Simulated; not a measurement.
# Sc3NdBi2, a composed functional: a self-consistent calculation at fixed positions

Program: an electronic-structure code (development build), plane waves with its own PAW datasets. The cell is a known structure type with other elements put in, at an estimated volume. It was generated, and needn't be a real material.

## Input

Lengths are in Å, energies in eV and positions fractional. Keys for the starting density, mixing and convergence are left out.

```yaml
crystal:
  lattice:
    - [2.458067, 4.257494, 0.0]
    - [-2.458067, 4.257494, 0.0]
    - [0.0, 0.0, 7.830617]
  atoms:
    - { symbol: Sc, position: [0.3333, 0.3334, 0.641] }
    - { symbol: Sc, position: [0.6667, 0.6666, 0.359] }
    - { symbol: Sc, position: [0.0, 0.0, 0.5] }
    - { symbol: Nd, position: [0.0, 0.0, 0.0] }
    - { symbol: Bi, position: [0.3333, 0.3334, 0.25062] }
    - { symbol: Bi, position: [0.6667, 0.6666, 0.74938] }
kpoints:
  mp_grid: { grid: [4, 4, 3], shift: [0.0, 0.0, 0.0] }
magnetization:
  spin_polarized: false
scf:
  occupations: { method: methfessel_paxton, width: 0.2731 }
  lower_state_search: "off"
hamiltonian:
  pseudopotentials: { kind: paw }
  xc: { exchange: { slater: 0.47, b88: 0.53 }, correlation: pbe }
basis:
  ecutwfc: 420
```

## Result

- Free energy: -38000.0660 eV per cell, -6333.3443 eV per atom (its zero depends on the PAW datasets)
- Energy extrapolated to zero smearing: -38000.0046 eV per cell
- Valence electrons: 77
- k-points at the start of the run: 17
- Spin: not polarised

Electrons near each atom are the smooth valence density's integral over a sphere (radii in Å: Sc 1.40, Nd 1.40, Bi 1.40). The spheres may overlap, only waves up to 11 Å⁻¹ are summed, and the values aren't ionic charges.

| Atom | Electrons |
|---|---|
| Sc 1 | 9.60 |
| Sc 2 | 9.60 |
| Sc 3 | 9.58 |
| Nd 4 | 11.45 |
| Bi 5 | 13.00 |
| Bi 6 | 13.00 |

Long-wave Fourier components of the smooth valence density, as its integral over the cell times exp(-iG·r), in electrons:

| h k l | d, Å | Re | Im |
|---|---|---|---|
| 0 0 1 | 7.831 | -10.4 | 0.00 |
| 0 1 0 | 4.258 | -1.52 | 0.00 |
| 1 0 0 | 4.258 | -1.50 | 0.00 |
| 1 1 0 | 4.258 | -1.50 | 0.00 |
| 0 0 2 | 3.915 | -6.77 | 0.00 |
| 0 1 1 | 3.740 | -1.27 | 0.00 |
| 0 1 -1 | 3.740 | 12.4 | 0.00 |
| 1 0 1 | 3.740 | -1.28 | 0.00 |
| 1 0 -1 | 3.740 | 12.4 | 0.00 |
| 1 1 1 | 3.740 | 12.4 | 0.00 |
| 1 1 -1 | 3.740 | -1.28 | 0.00 |
| 0 1 2 | 2.882 | 10.7 | 0.00 |
| 0 1 -2 | 2.882 | 31.2 | 0.00 |
| 1 0 2 | 2.882 | 10.7 | 0.00 |

This state isn't known to be the ground state.
